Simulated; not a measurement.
# In6Na6, a composed functional: a self-consistent calculation at fixed positions

Program: an electronic-structure code (development build), plane waves with its own PAW datasets. The cell is a slab in vacuum. It was generated, and needn't be a real material.

## Input

Lengths are in Å, energies in eV and positions fractional. Keys for the starting density, mixing and convergence are left out.

```yaml
crystal:
  lattice:
    - [5.110742, 0.0, 0.0]
    - [-0.012669, 4.965066, 0.0]
    - [0.0, 0.0, 23.48565]
  atoms:
    - { symbol: In, position: [0.881552, 0.881358, 0.040668] }
    - { symbol: In, position: [0.406804, 0.341818, 0.18717] }
    - { symbol: In, position: [0.933814, 0.8618, 0.334695] }
    - { symbol: In, position: [0.870906, 0.407675, 0.106213] }
    - { symbol: In, position: [0.370814, 0.905588, 0.263082] }
    - { symbol: In, position: [0.917637, 0.403892, 0.413642] }
    - { symbol: Na, position: [0.348455, 0.41354, 0.03204] }
    - { symbol: Na, position: [0.913775, 0.853718, 0.189621] }
    - { symbol: Na, position: [0.383694, 0.369478, 0.336151] }
    - { symbol: Na, position: [0.357311, 0.878408, 0.111429] }
    - { symbol: Na, position: [0.907375, 0.388798, 0.262125] }
    - { symbol: Na, position: [0.407072, 0.891299, 0.426187] }
kpoints:
  mp_grid: { grid: [4, 4, 1], shift: [0.5, 0.5, 0.0] }
magnetization:
  spin_polarized: false
scf:
  occupations: { method: gaussian, width: 0.0335 }
  lower_state_search: "off"
hamiltonian:
  pseudopotentials: { kind: paw }
  xc:
    exchange: { pbe: { weight: 1.0, kappa: 0.471, mu: 0.1075 } }
    correlation: { pbe: { weight: 1.0, beta: 0.0571 } }
basis:
  ecutwfc: 420
```

## Result

- Free energy: -41846.6451 eV per cell, -3487.2204 eV per atom (its zero depends on the PAW datasets)
- Energy extrapolated to zero smearing: -41846.6421 eV per cell
- Valence electrons: 132
- k-points at the start of the run: 8
- Spin: not polarised

Electrons near each atom are the smooth valence density's integral over a sphere (radii in Å: In 1.40, Na 1.40). The spheres may overlap, only waves up to 11 Å⁻¹ are summed, and the values aren't ionic charges.

| Atom | Electrons |
|---|---|
| In 1 | 11.44 |
| In 2 | 11.49 |
| In 3 | 11.50 |
| In 4 | 11.50 |
| In 5 | 11.53 |
| In 6 | 11.39 |
| Na 7 | 8.25 |
| Na 8 | 8.39 |
| Na 9 | 8.39 |
| Na 10 | 8.40 |
| Na 11 | 8.40 |
| Na 12 | 8.20 |

Long-wave Fourier components of the smooth valence density, as its integral over the cell times exp(-iG·r), in electrons:

| h k l | d, Å | Re | Im |
|---|---|---|---|
| 0 0 1 | 23.486 | 14.5 | -90.0 |
| 0 0 2 | 11.743 | -11.8 | -5.11 |
| 0 0 3 | 7.829 | 11.9 | -24.3 |
| 0 0 4 | 5.871 | -6.59 | -9.13 |
| 1 0 0 | 5.111 | 9.37 | -2.83 |
| 1 0 1 | 4.994 | -3.35 | -3.46 |
| 1 0 -1 | 4.994 | 4.00 | 6.36 |
| 0 1 0 | 4.965 | -1.51 | 2.24 |
| 0 1 1 | 4.858 | -0.41 | 0.96 |
| 0 1 -1 | 4.858 | -1.46 | 1.20 |
| 0 0 5 | 4.697 | 6.11 | -15.4 |
| 1 0 2 | 4.686 | 4.82 | 8.52 |
| 1 0 -2 | 4.686 | 2.21 | 2.31 |
| 0 1 2 | 4.573 | -4.44 | 3.23 |

This state isn't known to be the ground state.
